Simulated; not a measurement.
# Nd2Ir4, PBE +U with spin-orbit coupling: a self-consistent calculation at fixed positions

Program: an electronic-structure code (development build), plane waves with its own PAW datasets. The cell is a known structure type with other elements put in, at an estimated volume. It was generated, and needn't be a real material.

## Input

Lengths are in Å, energies in eV and positions fractional. Keys for the starting density, mixing and convergence are left out.

```yaml
crystal:
  lattice:
    - [0.0, 3.86641, 3.86641]
    - [3.86641, 0.0, 3.86641]
    - [3.86641, 3.86641, 0.0]
  atoms:
    - { symbol: Nd, position: [0.0, 0.0, 0.0], spin: 3, spin_axis: [0.87836, -0.03252, -0.47689] }
    - { symbol: Nd, position: [0.25, 0.25, 0.25], spin: 3, spin_axis: [0.87836, -0.03252, -0.47689] }
    - { symbol: Ir, position: [0.625, 0.625, 0.625], spin: 1, spin_axis: [0.87836, -0.03252, -0.47689] }
    - { symbol: Ir, position: [0.125, 0.625, 0.625], spin: 1, spin_axis: [0.87836, -0.03252, -0.47689] }
    - { symbol: Ir, position: [0.625, 0.625, 0.125], spin: 1, spin_axis: [0.87836, -0.03252, -0.47689] }
    - { symbol: Ir, position: [0.625, 0.125, 0.625], spin: 1, spin_axis: [0.87836, -0.03252, -0.47689] }
kpoints:
  mp_grid: { grid: [4, 4, 4], shift: [0.0, 0.0, 0.0] }
magnetization:
  noncollinear: true
  spin_orbit: true
scf:
  occupations: { method: fermi_dirac, width: 0.0175 }
hamiltonian:
  pseudopotentials: { kind: paw_fr }
  xc: pbe
  hubbard:
    projectors: all-electron-ortho-atomic
    sites: [{ species: Nd, l: f, u_eff: 4.0 }]
basis:
  ecutwfc: 420
```

## Result

- Free energy: -62547.8206 eV per cell, -10424.6368 eV per atom (its zero depends on the PAW datasets)
- Energy extrapolated to zero smearing: -62547.8173 eV per cell
- Valence electrons: 96
- k-points at the start of the run: 36
- Spin: spinor wavefunctions
- Total spin moment of the cell: about (3.9, 0.0, -4.0) μB

Electrons near each atom are the smooth valence density's integral over a sphere (radii in Å: Nd 1.40, Ir 1.40). The spheres may overlap, only waves up to 11 Å⁻¹ are summed, and the values aren't ionic charges. The spin moments are the program's own, under a smooth weight round each atom that overlaps its neighbours', so an atom can show some of a neighbour's spin and they needn't add up to the total.

| Atom | Electrons | Spin moment (x, y, z), μB |
|---|---|---|
| Nd 1 | 11.56 | 1.89, -0.01, -1.95 |
| Nd 2 | 11.56 | 1.89, -0.01, -1.95 |
| Ir 3 | 15.99 | -0.06, 0.00, 0.06 |
| Ir 4 | 15.99 | -0.05, 0.00, 0.06 |
| Ir 5 | 15.99 | -0.05, 0.00, 0.06 |
| Ir 6 | 15.99 | -0.06, 0.00, 0.06 |

Eigenvalues of the Hubbard occupation matrices (spin and orbital together):

- Nd 1 4f: 0.01 0.01 0.01 0.01 0.01 0.01 0.01 0.02 0.02 0.03 0.03 0.99 0.99 0.99
- Nd 2 4f: 0.01 0.01 0.01 0.01 0.01 0.01 0.01 0.02 0.02 0.03 0.03 0.99 0.99 0.99

Long-wave Fourier components of the smooth valence density, as its integral over the cell times exp(-iG·r), in electrons:

| h k l | d, Å | Re | Im |
|---|---|---|---|
| 0 0 1 | 4.465 | -9.13 | 9.13 |
| 0 1 0 | 4.465 | -9.13 | 9.13 |
| 1 0 0 | 4.465 | -9.13 | 9.13 |
| 1 1 1 | 4.465 | -9.13 | -9.13 |
| 0 1 -1 | 2.734 | 11.3 | 0.00 |
| 1 0 -1 | 2.734 | 11.3 | 0.00 |
| 1 1 2 | 2.734 | 11.3 | 0.00 |
| 1 2 1 | 2.734 | 11.3 | 0.00 |
| 1 -1 0 | 2.734 | 11.3 | 0.00 |
| 2 1 1 | 2.734 | 11.3 | 0.00 |
| 0 1 2 | 2.332 | 14.7 | 14.7 |
| 0 2 1 | 2.332 | 14.7 | 14.7 |
| 1 0 2 | 2.332 | 14.8 | 14.8 |
| 1 -1 1 | 2.332 | 14.7 | -14.7 |

This state isn't known to be the ground state. An open f shell has many self-consistent states, and a run often ends in a higher one.
